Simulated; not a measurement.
# NaCoO2, a composed functional: a self-consistent calculation at fixed positions

Program: an electronic-structure code (development build), plane waves with its own PAW datasets. The cell is a known structure type with other elements put in, at an estimated volume. It was generated, and needn't be a real material.

## Input

Lengths are in Å, energies in eV and positions fractional. Keys for the starting density, mixing and convergence are left out.

```yaml
crystal:
  lattice:
    - [0.824114, -2.938754, 0.0]
    - [4.827705, 2.938754, 0.0]
    - [0.0, -1.584926, 2.60834]
  atoms:
    - { symbol: Na, position: [0.0, 0.0, 0.0] }
    - { symbol: Co, position: [0.5, 0.5, 0.5] }
    - { symbol: O, position: [0.222, 0.666, 0.222] }
    - { symbol: O, position: [0.778, 0.334, 0.778] }
kpoints:
  mp_grid: { grid: [5, 2, 5], shift: [0, 0, 0] }
magnetization:
  spin_polarized: false
scf:
  occupations: { method: gaussian, width: 0.11 }
hamiltonian:
  pseudopotentials: { kind: paw }
  xc:
    exchange: pbe
    correlation: pbe
    exx: { coeff: 0.488, omega: 0.161 }
basis:
  ecutwfc: 420
```

## Result

The hybrid ran on the mesh above. Its free energy and density were then corrected to a 7×4×7 mesh, by adding the change that a PBE run showed between the two meshes.

- Free energy: -7744.7373 eV per cell, -1936.1843 eV per atom (its zero depends on the PAW datasets)
- Valence electrons: 38
- k-points at the start of the run: 18
- Spin: not polarised

Electrons near each atom are the smooth valence density's integral over a sphere (radii in Å: Na 1.40, Co 1.39, O 0.95). The spheres may overlap, only waves up to 11 Å⁻¹ are summed, and the values aren't ionic charges.

| Atom | Electrons |
|---|---|
| Na 1 | 8.31 |
| Co 2 | 17.26 |
| O 3 | 5.76 |
| O 4 | 5.76 |

Long-wave Fourier components of the smooth valence density, as its integral over the cell times exp(-iG·r), in electrons:

| h k l | d, Å | Re | Im |
|---|---|---|---|
| 0 1 0 | 5.370 | -12.8 | 0.00 |
| 0 2 0 | 2.685 | 13.7 | 0.00 |
| 0 0 1 | 2.608 | -3.77 | 0.00 |
| 1 0 0 | 2.608 | -3.77 | 0.00 |
| 1 -1 1 | 2.608 | -3.77 | 0.00 |
| 1 0 1 | 2.511 | 9.92 | 0.00 |
| 0 1 -1 | 2.511 | 9.92 | 0.00 |
| 1 -1 0 | 2.511 | 9.92 | 0.00 |
| 0 1 1 | 2.210 | 21.3 | 0.00 |
| 1 1 0 | 2.210 | 21.3 | 0.00 |
| 1 -2 1 | 2.210 | 21.3 | 0.00 |
| 0 2 -1 | 2.044 | 0.50 | 0.00 |
| 1 -2 0 | 2.044 | 0.50 | 0.00 |
| 1 1 1 | 2.044 | 0.50 | 0.00 |

This state isn't known to be the ground state.
